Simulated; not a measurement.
# K2F6Ti2, a composed functional: a self-consistent calculation at fixed positions

Program: an electronic-structure code (development build), plane waves with its own PAW datasets. The cell is a known structure type with other elements put in, at an estimated volume. It was generated, and needn't be a real material.

## Input

Lengths are in Å, energies in eV and positions fractional. Keys for the starting density, mixing and convergence are left out.

```yaml
crystal:
  lattice:
    - [-2.94462362, 2.94462362, 3.94086257]
    - [2.94462362, -2.94462362, 3.94086257]
    - [2.94462362, 2.94462362, -3.94086257]
  atoms:
    - { symbol: K, position: [0.0, 0.0, 0.0] }
    - { symbol: K, position: [0.5, 0.5, 0.0] }
    - { symbol: F, position: [0.72768, 0.22768, 0.95536] }
    - { symbol: F, position: [0.22768, 0.27232, 0.5] }
    - { symbol: F, position: [0.27232, 0.77232, 0.04464] }
    - { symbol: F, position: [0.77232, 0.72768, 0.5] }
    - { symbol: Ti, position: [0.5, 0.0, 0.5] }
    - { symbol: Ti, position: [0.0, 0.5, 0.5] }
    - { symbol: F, position: [0.75, 0.25, 0.5] }
    - { symbol: F, position: [0.25, 0.75, 0.5] }
kpoints:
  mp_grid: { grid: [4, 4, 4], shift: [0.0, 0.0, 0.0] }
magnetization:
  spin_polarized: false
scf:
  occupations: { method: fermi_dirac }
  lower_state_search: "off"
hamiltonian:
  pseudopotentials: { kind: paw }
  xc: { exchange: slater, correlation: lda }
basis:
  ecutwfc: 420
```

## Result

- Free energy: -12660.4560 eV per cell, -1266.0456 eV per atom (its zero depends on the PAW datasets)
- Energy extrapolated to zero smearing: -12660.3029 eV per cell
- Valence electrons: 84
- k-points at the start of the run: 13
- Spin: not polarised

Electrons near each atom are the smooth valence density's integral over a sphere (radii in Å: K 1.40, F 0.96, Ti 1.40). The spheres may overlap, only waves up to 11 Å⁻¹ are summed, and the values aren't ionic charges.

| Atom | Electrons |
|---|---|
| K 1 | 8.56 |
| K 2 | 8.56 |
| F 3 | 6.82 |
| F 4 | 6.82 |
| F 5 | 6.82 |
| F 6 | 6.82 |
| Ti 7 | 11.77 |
| Ti 8 | 11.77 |
| F 9 | 6.73 |
| F 10 | 6.73 |

Long-wave Fourier components of the smooth valence density, as its integral over the cell times exp(-iG·r), in electrons:

| h k l | d, Å | Re | Im |
|---|---|---|---|
| 0 0 1 | 4.164 | -17.9 | 0.00 |
| 1 -1 0 | 4.164 | -17.9 | 0.00 |
| 1 1 -1 | 3.941 | 42.3 | 0.00 |
| 1 -1 1 | 2.945 | 14.4 | 0.00 |
| 1 -1 -1 | 2.945 | 14.4 | 0.00 |
| 0 2 -1 | 2.862 | 5.92 | 0.00 |
| 1 1 0 | 2.862 | 5.92 | 0.00 |
| 1 1 -2 | 2.862 | 5.92 | 0.00 |
| 2 0 -1 | 2.862 | 5.92 | 0.00 |
| 0 1 1 | 2.498 | 5.39 | 0.00 |
| 0 1 -2 | 2.498 | -5.39 | 0.00 |
| 1 0 1 | 2.498 | -5.39 | 0.00 |
| 1 0 -2 | 2.498 | 5.39 | 0.00 |
| 1 -2 1 | 2.498 | 5.39 | 0.00 |

This state isn't known to be the ground state.
